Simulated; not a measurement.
# Pb2Te2F8, r2SCAN with spin-orbit coupling: a self-consistent calculation at fixed positions

Program: an electronic-structure code (development build), plane waves with its own PAW datasets. The cell is a known structure type with other elements put in, at an estimated volume. It was generated, and needn't be a real material.

## Input

Lengths are in Å, energies in eV and positions fractional. Keys for the starting density, mixing and convergence are left out.

```yaml
crystal:
  lattice:
    - [0.0, 5.203456, 0.0]
    - [5.694761, 0.0, 0.0]
    - [-1.790754, 2.601728, -6.245147]
  atoms:
    - { symbol: Pb, position: [0.74139, 0.25, 0.0] }
    - { symbol: Pb, position: [0.25861, 0.75, 0.0] }
    - { symbol: Te, position: [0.0, 0.5, 0.5] }
    - { symbol: Te, position: [0.5, 0.0, 0.5] }
    - { symbol: F, position: [0.0144, 0.4392, 0.2068] }
    - { symbol: F, position: [0.2212, 0.0608, 0.7932] }
    - { symbol: F, position: [0.9856, 0.5608, 0.7932] }
    - { symbol: F, position: [0.7788, 0.9392, 0.2068] }
    - { symbol: F, position: [0.7476, 0.8255, 0.6056] }
    - { symbol: F, position: [0.3532, 0.6745, 0.3944] }
    - { symbol: F, position: [0.2524, 0.1745, 0.3944] }
    - { symbol: F, position: [0.6468, 0.3255, 0.6056] }
kpoints:
  mp_grid: { grid: [4, 4, 3], shift: [0.5, 0.0, 0.5] }
magnetization:
  noncollinear: true
  spin_orbit: true
scf:
  occupations: { method: fermi_dirac }
hamiltonian:
  pseudopotentials: { kind: paw_fr }
  xc: r2scan
basis:
  ecutwfc: 500
```

## Result

- Free energy: -44210.2286 eV per cell, -3684.1857 eV per atom (its zero depends on the PAW datasets)
- Energy extrapolated to zero smearing: -44210.1411 eV per cell
- Valence electrons: 116
- k-points at the start of the run: 24
- Spin: spinor wavefunctions, with every site's spin moment under 0.01 μB

Electrons near each atom are the smooth valence density's integral over a sphere (radii in Å: Pb 1.40, Te 1.40, F 0.96). The spheres may overlap, only waves up to 11 Å⁻¹ are summed, and the values aren't ionic charges.

| Atom | Electrons |
|---|---|
| Pb 1 | 11.96 |
| Pb 2 | 11.96 |
| Te 3 | 14.51 |
| Te 4 | 14.51 |
| F 5 | 6.79 |
| F 6 | 6.79 |
| F 7 | 6.79 |
| F 8 | 6.79 |
| F 9 | 6.79 |
| F 10 | 6.79 |
| F 11 | 6.79 |
| F 12 | 6.79 |

Long-wave Fourier components of the smooth valence density, as its integral over the cell times exp(-iG·r), in electrons:

| h k l | d, Å | Re | Im |
|---|---|---|---|
| 0 0 1 | 6.245 | -17.2 | 0.00 |
| 1 0 0 | 4.803 | 5.84 | 0.00 |
| 1 0 1 | 4.803 | 5.84 | 0.00 |
| 1 1 0 | 3.817 | -16.4 | 0.00 |
| 1 -1 1 | 3.817 | 16.4 | 0.00 |
| 1 1 1 | 3.434 | 36.2 | 0.00 |
| 1 -1 0 | 3.434 | -36.2 | 0.00 |
| 1 0 2 | 3.251 | 10.9 | 0.00 |
| 1 0 -1 | 3.251 | 10.9 | 0.00 |
| 0 0 2 | 3.123 | 21.0 | 0.00 |
| 1 1 -1 | 3.104 | 27.1 | 0.00 |
| 1 -1 2 | 3.104 | -27.1 | 0.00 |
| 0 2 -1 | 2.808 | -21.2 | 0.00 |
| 0 2 0 | 2.737 | 6.61 | 0.00 |

This state isn't known to be the ground state.
